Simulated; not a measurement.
# Si2Te6Fe2, PBE: a self-consistent calculation at fixed positions

Program: an electronic-structure code (development build), plane waves with its own PAW datasets. The cell is a known structure type with other elements put in, then strained and with its atoms displaced. It was generated, and needn't be a real material.

## Input

Lengths are in Å, energies in eV and positions fractional. Keys for the starting density, mixing and convergence are left out.

```yaml
crystal:
  lattice:
    - [7.415356, 0.034577, -0.070409]
    - [0.016922, 3.600575, -0.041501]
    - [-3.364086, -0.123044, 9.317611]
  atoms:
    - { symbol: Si, position: [0.322194, 0.335978, 0.278978] }
    - { symbol: Si, position: [0.667368, 0.824079, 0.687548] }
    - { symbol: Te, position: [0.915535, 0.42644, 0.179946] }
    - { symbol: Te, position: [0.070884, 0.895452, 0.803007] }
    - { symbol: Te, position: [0.484765, 0.877851, 0.147264] }
    - { symbol: Te, position: [0.488379, 0.355024, 0.849976] }
    - { symbol: Te, position: [0.723164, 0.389302, 0.501108] }
    - { symbol: Te, position: [0.293602, 0.879765, 0.508579] }
    - { symbol: Fe, position: [0.088797, 0.798766, 0.087353] }
    - { symbol: Fe, position: [0.870466, 0.344544, 0.906842] }
kpoints:
  mp_grid: { grid: [3, 5, 2], shift: [0.0, 0.5, 0.0] }
magnetization:
  spin_polarized: false
scf:
  occupations: { method: fermi_dirac }
  lower_state_search: "off"
hamiltonian:
  pseudopotentials: { kind: paw }
  xc: pbe
basis:
  ecutwfc: 420
```

## Result

- Free energy: -52108.8112 eV per cell, -5210.8811 eV per atom (its zero depends on the PAW datasets)
- Energy extrapolated to zero smearing: -52108.6199 eV per cell
- Valence electrons: 136
- k-points at the start of the run: 16
- Spin: not polarised

Electrons near each atom are the smooth valence density's integral over a sphere (radii in Å: Si 1.40, Te 1.40, Fe 1.40). The spheres may overlap, only waves up to 11 Å⁻¹ are summed, and the values aren't ionic charges.

| Atom | Electrons |
|---|---|
| Si 1 | 3.12 |
| Si 2 | 3.19 |
| Te 3 | 14.18 |
| Te 4 | 14.02 |
| Te 5 | 14.05 |
| Te 6 | 13.98 |
| Te 7 | 14.07 |
| Te 8 | 13.99 |
| Fe 9 | 15.78 |
| Fe 10 | 15.57 |

Long-wave Fourier components of the smooth valence density, as its integral over the cell times exp(-iG·r), in electrons:

| h k l | d, Å | Re | Im |
|---|---|---|---|
| 0 0 1 | 9.283 | 23.1 | 1.94 |
| 1 0 0 | 6.951 | 10.5 | 1.85 |
| 1 0 -1 | 6.820 | 21.6 | 1.44 |
| 1 0 1 | 4.817 | 15.4 | 0.72 |
| 1 0 -2 | 4.687 | 3.72 | 4.41 |
| 0 0 2 | 4.642 | 7.87 | -3.94 |
| 2 0 -1 | 3.706 | 35.3 | 4.41 |
| 0 1 0 | 3.600 | -3.76 | 2.87 |
| 2 0 0 | 3.475 | 16.7 | 7.67 |
| 2 0 -2 | 3.410 | -20.0 | 5.14 |
| 0 1 -1 | 3.383 | -14.0 | -0.51 |
| 1 0 2 | 3.357 | -9.38 | -0.20 |
| 0 1 1 | 3.330 | 8.47 | 1.33 |
| 1 0 -3 | 3.284 | 19.9 | 4.32 |

This state isn't known to be the ground state.
